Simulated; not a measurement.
# P4B2Rb6, a composed functional: a self-consistent calculation at fixed positions

Program: an electronic-structure code (development build), plane waves with its own PAW datasets. The cell is a known structure type with other elements put in, then strained and with its atoms displaced. It was generated, and needn't be a real material.

## Input

Lengths are in Å, energies in eV and positions fractional. Keys for the starting density, mixing and convergence are left out.

```yaml
crystal:
  lattice:
    - [4.843998, 4.691389, 0.01036]
    - [4.886521, -4.735395, -0.024461]
    - [3.468402, -0.048829, -8.980279]
  atoms:
    - { symbol: P, position: [0.099808, 0.633824, 0.661629] }
    - { symbol: P, position: [0.345099, 0.916267, 0.84187] }
    - { symbol: P, position: [0.901035, 0.358955, 0.332188] }
    - { symbol: P, position: [0.679484, 0.052244, 0.161106] }
    - { symbol: B, position: [0.23837, 0.813207, 0.758364] }
    - { symbol: B, position: [0.805917, 0.242506, 0.230323] }
    - { symbol: Rb, position: [0.126974, 0.856607, 0.249526] }
    - { symbol: Rb, position: [0.860702, 0.151072, 0.757276] }
    - { symbol: Rb, position: [0.335639, 0.218824, 0.513371] }
    - { symbol: Rb, position: [0.760631, 0.641745, 0.953368] }
    - { symbol: Rb, position: [0.617641, 0.760447, 0.487564] }
    - { symbol: Rb, position: [0.271417, 0.348664, 0.015582] }
kpoints:
  mp_grid: { grid: [3, 3, 2], shift: [0.0, 0.5, 0.0] }
magnetization:
  spin_polarized: false
scf:
  occupations: { method: fermi_dirac }
  lower_state_search: "off"
hamiltonian:
  pseudopotentials: { kind: paw }
  xc: { exchange: b88, correlation: lda }
basis:
  ecutwfc: 420
```

## Result

- Free energy: -23355.7001 eV per cell, -1946.3083 eV per atom (its zero depends on the PAW datasets)
- Energy extrapolated to zero smearing: -23355.7000 eV per cell
- Valence electrons: 80
- k-points at the start of the run: 10
- Spin: not polarised

Electrons near each atom are the smooth valence density's integral over a sphere (radii in Å: P 1.39, B 1.15, Rb 1.40). The spheres may overlap, only waves up to 11 Å⁻¹ are summed, and the values aren't ionic charges.

| Atom | Electrons |
|---|---|
| P 1 | 4.42 |
| P 2 | 5.12 |
| P 3 | 4.86 |
| P 4 | 4.56 |
| B 5 | 3.27 |
| B 6 | 3.10 |
| Rb 7 | 7.47 |
| Rb 8 | 7.47 |
| Rb 9 | 7.48 |
| Rb 10 | 7.49 |
| Rb 11 | 7.49 |
| Rb 12 | 7.47 |

Long-wave Fourier components of the smooth valence density, as its integral over the cell times exp(-iG·r), in electrons:

| h k l | d, Å | Re | Im |
|---|---|---|---|
| 0 0 1 | 8.975 | 0.77 | 1.41 |
| 0 1 0 | 6.555 | 5.23 | 0.17 |
| 1 0 0 | 6.518 | 4.08 | -0.73 |
| 0 1 1 | 6.128 | -6.02 | -1.51 |
| 1 0 1 | 6.058 | 5.87 | 0.59 |
| 1 1 1 | 4.808 | 3.52 | 1.64 |
| 1 0 -1 | 4.732 | 0.54 | 2.64 |
| 0 1 -1 | 4.728 | -0.52 | -0.07 |
| 1 -1 0 | 4.713 | -0.36 | 0.25 |
| 1 1 0 | 4.536 | -4.72 | -2.56 |
| 0 0 2 | 4.487 | 0.56 | 2.22 |
| 0 1 2 | 4.271 | -16.9 | -1.72 |
| 1 0 2 | 4.234 | -21.3 | -2.38 |
| 1 -1 -1 | 4.186 | 4.55 | -0.69 |

This state isn't known to be the ground state.
